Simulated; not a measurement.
# Pd5Sr, PBE with spin-orbit coupling: a self-consistent calculation at fixed positions

Program: an electronic-structure code (development build), plane waves with its own PAW datasets. The cell is a known structure type with other elements put in, then strained and with its atoms displaced. It was generated, and needn't be a real material.

## Input

Lengths are in Å, energies in eV and positions fractional. Keys for the starting density, mixing and convergence are left out.

```yaml
crystal:
  lattice:
    - [2.699841, 4.722076, -0.03932]
    - [-2.698746, 4.721444, -0.012614]
    - [-0.021317, -0.023935, 4.390766]
  atoms:
    - { symbol: Pd, position: [0.46213, 0.261722, 0.956492], spin: 1, spin_axis: [-0.00485, -0.00545, 0.99997] }
    - { symbol: Pd, position: [0.595779, 0.738658, 0.036827], spin: 1, spin_axis: [-0.00485, -0.00545, 0.99997] }
    - { symbol: Sr, position: [0.031686, 0.972705, 0.972291] }
    - { symbol: Pd, position: [0.561585, 0.518641, 0.467769], spin: 1, spin_axis: [-0.00485, -0.00545, 0.99997] }
    - { symbol: Pd, position: [0.451564, 0.023798, 0.502462], spin: 1, spin_axis: [-0.00485, -0.00545, 0.99997] }
    - { symbol: Pd, position: [0.055669, 0.422085, 0.488962], spin: 1, spin_axis: [-0.00485, -0.00545, 0.99997] }
kpoints:
  mp_grid: { grid: [4, 4, 4], shift: [0.5, 0.0, 0.0] }
magnetization:
  noncollinear: true
  spin_orbit: true
scf:
  occupations: { method: fermi_dirac }
hamiltonian:
  pseudopotentials: { kind: paw_fr }
  xc: pbe
basis:
  ecutwfc: 420
```

## Result

- Free energy: -38417.8089 eV per cell, -6402.9682 eV per atom (its zero depends on the PAW datasets)
- Energy extrapolated to zero smearing: -38417.7087 eV per cell
- Valence electrons: 100
- k-points at the start of the run: 64
- Spin: spinor wavefunctions, with every site's spin moment under 0.01 μB

Electrons near each atom are the smooth valence density's integral over a sphere (radii in Å: Pd 1.40, Sr 1.40). The spheres may overlap, only waves up to 11 Å⁻¹ are summed, and the values aren't ionic charges.

| Atom | Electrons |
|---|---|
| Pd 1 | 17.48 |
| Pd 2 | 17.62 |
| Sr 3 | 8.17 |
| Pd 4 | 17.55 |
| Pd 5 | 17.91 |
| Pd 6 | 17.60 |

Long-wave Fourier components of the smooth valence density, as its integral over the cell times exp(-iG·r), in electrons:

| h k l | d, Å | Re | Im |
|---|---|---|---|
| 1 1 0 | 4.721 | -19.6 | -9.94 |
| 1 0 0 | 4.687 | -34.0 | -0.38 |
| 0 1 0 | 4.686 | -8.60 | -6.33 |
| 0 0 1 | 4.390 | -8.51 | -1.95 |
| 1 1 -1 | 3.233 | 17.7 | 10.4 |
| 1 0 -1 | 3.227 | -8.46 | 5.08 |
| 0 1 1 | 3.209 | 19.7 | 11.3 |
| 0 1 -1 | 3.199 | 7.86 | 2.93 |
| 1 1 1 | 3.198 | 3.68 | 10.8 |
| 1 0 1 | 3.182 | -1.98 | 7.53 |
| 2 1 0 | 2.719 | 9.99 | 9.11 |
| 1 2 0 | 2.719 | 13.6 | 9.31 |
| 1 -1 0 | 2.699 | 6.99 | -2.73 |
| 2 2 0 | 2.361 | 12.5 | 2.39 |

This state isn't known to be the ground state.
